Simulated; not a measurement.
# Mo4C6Er4, r2SCAN: a self-consistent calculation at fixed positions

Program: an electronic-structure code (development build), plane waves with its own PAW datasets. The cell is strained, with displaced atoms. It was generated, and needn't be a real material.

## Input

Lengths are in Å, energies in eV and positions fractional. Keys for the starting density, mixing and convergence are left out.

```yaml
crystal:
  lattice:
    - [-2.127704, 3.439174, 5.056148]
    - [5.746087, -1.747178, -0.085651]
    - [2.040012, 3.243194, -4.966853]
  atoms:
    - { symbol: Mo, position: [0.293774, 0.342392, 0.934847] }
    - { symbol: Mo, position: [0.726694, 0.293931, 0.444731] }
    - { symbol: Mo, position: [0.262013, 0.685597, 0.598397] }
    - { symbol: Mo, position: [0.74396, 0.688954, 0.098479] }
    - { symbol: C, position: [0.998484, 0.995472, 0.006896] }
    - { symbol: C, position: [0.497781, 0.986001, 0.497535] }
    - { symbol: Er, position: [0.281425, 0.783343, 0.125554] }
    - { symbol: Er, position: [0.792087, 0.756438, 0.61856] }
    - { symbol: Er, position: [0.231789, 0.238745, 0.386818] }
    - { symbol: Er, position: [0.731276, 0.237577, 0.895598] }
    - { symbol: C, position: [0.027525, 0.530593, 0.735057] }
    - { symbol: C, position: [0.496571, 0.501523, 0.236575] }
    - { symbol: C, position: [0.513003, 0.516216, 0.779846] }
    - { symbol: C, position: [0.987795, 0.48572, 0.264365] }
kpoints:
  mp_grid: { grid: [4, 4, 3], shift: [0.0, 0.5, 0.0] }
magnetization:
  spin_polarized: false
scf:
  occupations: { method: fermi_dirac }
  lower_state_search: standard
hamiltonian:
  pseudopotentials: { kind: paw }
  xc: r2scan
basis:
  ecutwfc: 500
```

## Result

- Free energy: -69766.8291 eV per cell, -4983.3449 eV per atom (its zero depends on the PAW datasets)
- Energy extrapolated to zero smearing: -69766.1308 eV per cell
- Valence electrons: 168
- k-points at the start of the run: 24
- Spin: not polarised

Electrons near each atom are the smooth valence density's integral over a sphere (radii in Å: Mo 1.40, C 1.06, Er 1.40). The spheres may overlap, only waves up to 11 Å⁻¹ are summed, and the values aren't ionic charges.

| Atom | Electrons |
|---|---|
| Mo 1 | 13.63 |
| Mo 2 | 13.40 |
| Mo 3 | 13.51 |
| Mo 4 | 13.49 |
| C 5 | 3.87 |
| C 6 | 4.26 |
| Er 7 | 20.29 |
| Er 8 | 20.32 |
| Er 9 | 20.33 |
| Er 10 | 20.24 |
| C 11 | 4.21 |
| C 12 | 4.39 |
| C 13 | 4.31 |
| C 14 | 3.92 |

Long-wave Fourier components of the smooth valence density, as its integral over the cell times exp(-iG·r), in electrons:

| h k l | d, Å | Re | Im |
|---|---|---|---|
| 0 0 1 | 5.591 | 0.14 | -1.04 |
| 0 1 0 | 5.261 | -17.4 | 1.35 |
| 1 0 0 | 5.139 | -4.88 | -0.10 |
| 1 -1 0 | 4.991 | 0.62 | -3.81 |
| 1 0 -1 | 4.987 | 22.0 | -1.53 |
| 1 -1 -1 | 4.646 | -7.08 | 3.59 |
| 0 1 -1 | 3.944 | 1.11 | 3.34 |
| 0 1 1 | 3.728 | -1.80 | -3.46 |
| 2 -1 -1 | 3.220 | -10.4 | -2.38 |
| 1 -1 1 | 3.196 | -14.7 | -0.30 |
| 1 0 1 | 3.170 | -27.8 | 2.52 |
| 1 1 -1 | 3.066 | 41.8 | -3.99 |
| 1 0 -2 | 3.064 | -3.10 | 6.99 |
| 1 1 0 | 3.045 | 2.57 | 2.95 |

This state isn't known to be the ground state.
